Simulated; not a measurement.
# Bi2Ag2K3, a composed functional: a self-consistent calculation at fixed positions

Program: an electronic-structure code (development build), plane waves with its own PAW datasets. The cell is a crystal's, with a point defect. It was generated, and needn't be a real material.

## Input

Lengths are in Å, energies in eV and positions fractional. Keys for the starting density, mixing and convergence are left out.

```yaml
crystal:
  lattice:
    - [5.233855, 4.083077, 0.147738]
    - [5.250739, -4.104353, 0.171347]
    - [-0.191269, 0.017834, -6.384764]
  atoms:
    - { symbol: Bi, position: [0.21687, 0.804706, 0.706529] }
    - { symbol: Bi, position: [0.741083, 0.247027, 0.245517] }
    - { symbol: Ag, position: [0.48381, 0.505006, 0.977513] }
    - { symbol: Ag, position: [0.472281, 0.550334, 0.54018] }
    - { symbol: K, position: [0.724106, 0.952061, 0.758817] }
    - { symbol: K, position: [0.293115, 0.003291, 0.258917] }
    - { symbol: K, position: [0.944002, 0.652076, 0.229691] }
kpoints:
  mp_grid: { grid: [3, 3, 3], shift: [0.0, 0.5, 0.5] }
magnetization:
  spin_polarized: false
scf:
  occupations: { method: fermi_dirac }
  lower_state_search: "off"
hamiltonian:
  pseudopotentials: { kind: paw }
  xc: { exchange: { b88: 0.66, rpbe: 0.34 }, correlation: pbe }
basis:
  ecutwfc: 420
```

## Result

- Free energy: -44699.7679 eV per cell, -6385.6811 eV per atom (its zero depends on the PAW datasets)
- Energy extrapolated to zero smearing: -44699.6756 eV per cell
- Valence electrons: 95
- k-points at the start of the run: 14
- Spin: not polarised

Electrons near each atom are the smooth valence density's integral over a sphere (radii in Å: Bi 1.40, Ag 1.40, K 1.40). The spheres may overlap, only waves up to 11 Å⁻¹ are summed, and the values aren't ionic charges.

| Atom | Electrons |
|---|---|
| Bi 1 | 13.10 |
| Bi 2 | 12.92 |
| Ag 3 | 18.02 |
| Ag 4 | 18.23 |
| K 5 | 7.85 |
| K 6 | 7.84 |
| K 7 | 7.84 |

Long-wave Fourier components of the smooth valence density, as its integral over the cell times exp(-iG·r), in electrons:

| h k l | d, Å | Re | Im |
|---|---|---|---|
| 0 1 0 | 6.462 | -18.6 | 13.4 |
| 1 0 0 | 6.438 | -28.4 | -1.69 |
| 0 0 1 | 6.376 | -1.78 | -1.21 |
| 1 1 0 | 5.235 | 45.6 | 1.62 |
| 0 1 -1 | 4.636 | 16.9 | -7.65 |
| 1 0 -1 | 4.606 | -12.3 | 14.1 |
| 1 0 1 | 4.458 | 11.4 | -3.31 |
| 0 1 1 | 4.447 | -21.6 | -5.63 |
| 1 1 -1 | 4.171 | 2.84 | -4.89 |
| 1 -1 0 | 4.094 | 6.50 | -2.66 |
| 1 1 1 | 3.931 | -8.06 | 13.8 |
| 1 -1 1 | 3.453 | -10.5 | 6.92 |
| 1 -1 -1 | 3.436 | 17.6 | -13.5 |
| 0 2 0 | 3.231 | 16.9 | -5.82 |

This state isn't known to be the ground state.
